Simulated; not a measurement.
# Pt3Hf3Si3, PBE with spin-orbit coupling: a self-consistent calculation at fixed positions

Program: an electronic-structure code (development build), plane waves with its own PAW datasets. The cell is a known structure type with other elements put in, at an estimated volume. It was generated, and needn't be a real material.

## Input

Lengths are in Å, energies in eV and positions fractional. Keys for the starting density, mixing and convergence are left out.

```yaml
crystal:
  lattice:
    - [3.468627, 6.007838, 0.0]
    - [-3.468627, 6.007838, 0.0]
    - [0.0, 0.0, 3.810934]
  atoms:
    - { symbol: Pt, position: [0.248, 0.752, 0.0] }
    - { symbol: Pt, position: [0.752, 0.0, 0.0] }
    - { symbol: Pt, position: [0.0, 0.248, 0.0] }
    - { symbol: Hf, position: [0.58, 0.42, 0.5] }
    - { symbol: Hf, position: [0.42, 0.0, 0.5] }
    - { symbol: Hf, position: [0.0, 0.58, 0.5] }
    - { symbol: Si, position: [0.0, 0.0, 0.5] }
    - { symbol: Si, position: [0.3333, 0.3334, 0.0] }
    - { symbol: Si, position: [0.6667, 0.6666, 0.0] }
kpoints:
  mp_grid: { grid: [3, 3, 5], shift: [0.0, 0.0, 0.0] }
magnetization:
  noncollinear: true
  spin_orbit: true
scf:
  occupations: { method: fermi_dirac }
hamiltonian:
  pseudopotentials: { kind: paw_fr }
  xc: pbe
basis:
  ecutwfc: 420
```

## Result

- Free energy: -86808.6955 eV per cell, -9645.4106 eV per atom (its zero depends on the PAW datasets)
- Energy extrapolated to zero smearing: -86808.6342 eV per cell
- Valence electrons: 144
- k-points at the start of the run: 12
- Spin: spinor wavefunctions, with every site's spin moment under 0.01 μB

Electrons near each atom are the smooth valence density's integral over a sphere (radii in Å: Pt 1.40, Hf 1.40, Si 1.40). The spheres may overlap, only waves up to 11 Å⁻¹ are summed, and the values aren't ionic charges.

| Atom | Electrons |
|---|---|
| Pt 1 | 17.04 |
| Pt 2 | 17.04 |
| Pt 3 | 17.04 |
| Hf 4 | 23.86 |
| Hf 5 | 23.86 |
| Hf 6 | 23.86 |
| Si 7 | 3.68 |
| Si 8 | 3.58 |
| Si 9 | 3.58 |

Long-wave Fourier components of the smooth valence density, as the integral over the cell of the density times exp(-iG·r), in electrons:

| h k l | d, Å | Re | Im |
|---|---|---|---|
| 0 1 0 | 6.008 | -1.30 | 0.00 |
| 1 0 0 | 6.008 | -1.29 | 0.00 |
| 1 1 0 | 6.008 | -1.29 | 0.00 |
| 0 0 1 | 3.811 | -18.7 | 0.00 |
| 1 2 0 | 3.469 | -30.3 | -10.0 |
| 1 -1 0 | 3.469 | -30.3 | -10.0 |
| 2 1 0 | 3.469 | -30.3 | 10.0 |
| 0 1 1 | 3.218 | 22.8 | 0.00 |
| 0 1 -1 | 3.218 | 22.8 | 0.00 |
| 1 0 1 | 3.218 | 22.8 | 0.00 |
| 1 0 -1 | 3.218 | 22.8 | 0.00 |
| 1 1 1 | 3.218 | 22.8 | 0.00 |
| 1 1 -1 | 3.218 | 22.8 | 0.00 |
| 0 2 0 | 3.004 | 25.0 | 0.00 |

This state isn't known to be the ground state.
